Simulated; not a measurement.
# Ta2, a composed functional: a self-consistent calculation at fixed positions

Program: an electronic-structure code (development build), plane waves with its own PAW datasets. The cell is a known structure type with other elements put in, at an estimated volume. It was generated, and needn't be a real material.

## Input

Lengths are in Å, energies in eV and positions fractional. Keys for the starting density, mixing and convergence are left out.

```yaml
crystal:
  lattice:
    - [2.978599, 0.0, 0.0]
    - [-1.489299, 2.579544, 0.0]
    - [0.0, 0.0, 21.592991]
  atoms:
    - { symbol: Ta, position: [0.33333, 0.66667, 0.25] }
    - { symbol: Ta, position: [0.66666, 0.33333, 0.75] }
kpoints:
  mp_grid: { grid: [5, 5, 1], shift: [0, 0, 0] }
magnetization:
  spin_polarized: false
scf:
  occupations: { method: fermi_dirac }
hamiltonian:
  pseudopotentials: { kind: paw }
  xc: { preset: r2scan0, exx: 0.202 }
basis:
  ecutwfc: 500
```

## Result

The hybrid ran on the mesh above. Its free energy and density were then corrected to a 7×7×1 mesh, by adding the change that an r2SCAN run showed between the two meshes.

- Free energy: -19875.1667 eV per cell, -9937.5833 eV per atom (its zero depends on the PAW datasets)
- Valence electrons: 26
- k-points at the start of the run: 5
- Spin: not polarised

Electrons near each atom are the smooth valence density's integral over a sphere (radii in Å: Ta 1.40). The spheres may overlap, only waves up to 11 Å⁻¹ are summed, and the values aren't ionic charges.

| Atom | Electrons |
|---|---|
| Ta 1 | 10.87 |
| Ta 2 | 10.87 |

Long-wave Fourier components of the smooth valence density, as its integral over the cell times exp(-iG·r), in electrons:

| h k l | d, Å | Re | Im |
|---|---|---|---|
| 0 0 2 | 10.796 | -24.4 | 0.00 |
| 0 0 4 | 5.398 | 20.5 | 0.00 |
| 0 0 6 | 3.599 | -16.1 | 0.00 |
| 0 0 8 | 2.699 | 12.0 | 0.00 |
| 1 0 0 | 2.579 | -4.96 | 0.00 |
| 1 -1 0 | 2.579 | -4.96 | 0.00 |
| 0 1 0 | 2.579 | -4.96 | 0.00 |
| 1 0 1 | 2.561 | -8.54 | 0.00 |
| 1 0 -1 | 2.561 | 8.54 | 0.00 |
| 1 -1 1 | 2.561 | 8.54 | 0.00 |
| 1 -1 -1 | 2.561 | -8.54 | 0.00 |
| 0 1 1 | 2.561 | 8.54 | 0.00 |
| 0 1 -1 | 2.561 | -8.54 | 0.00 |
| 1 0 2 | 2.509 | 4.84 | 0.00 |

This state isn't known to be the ground state.
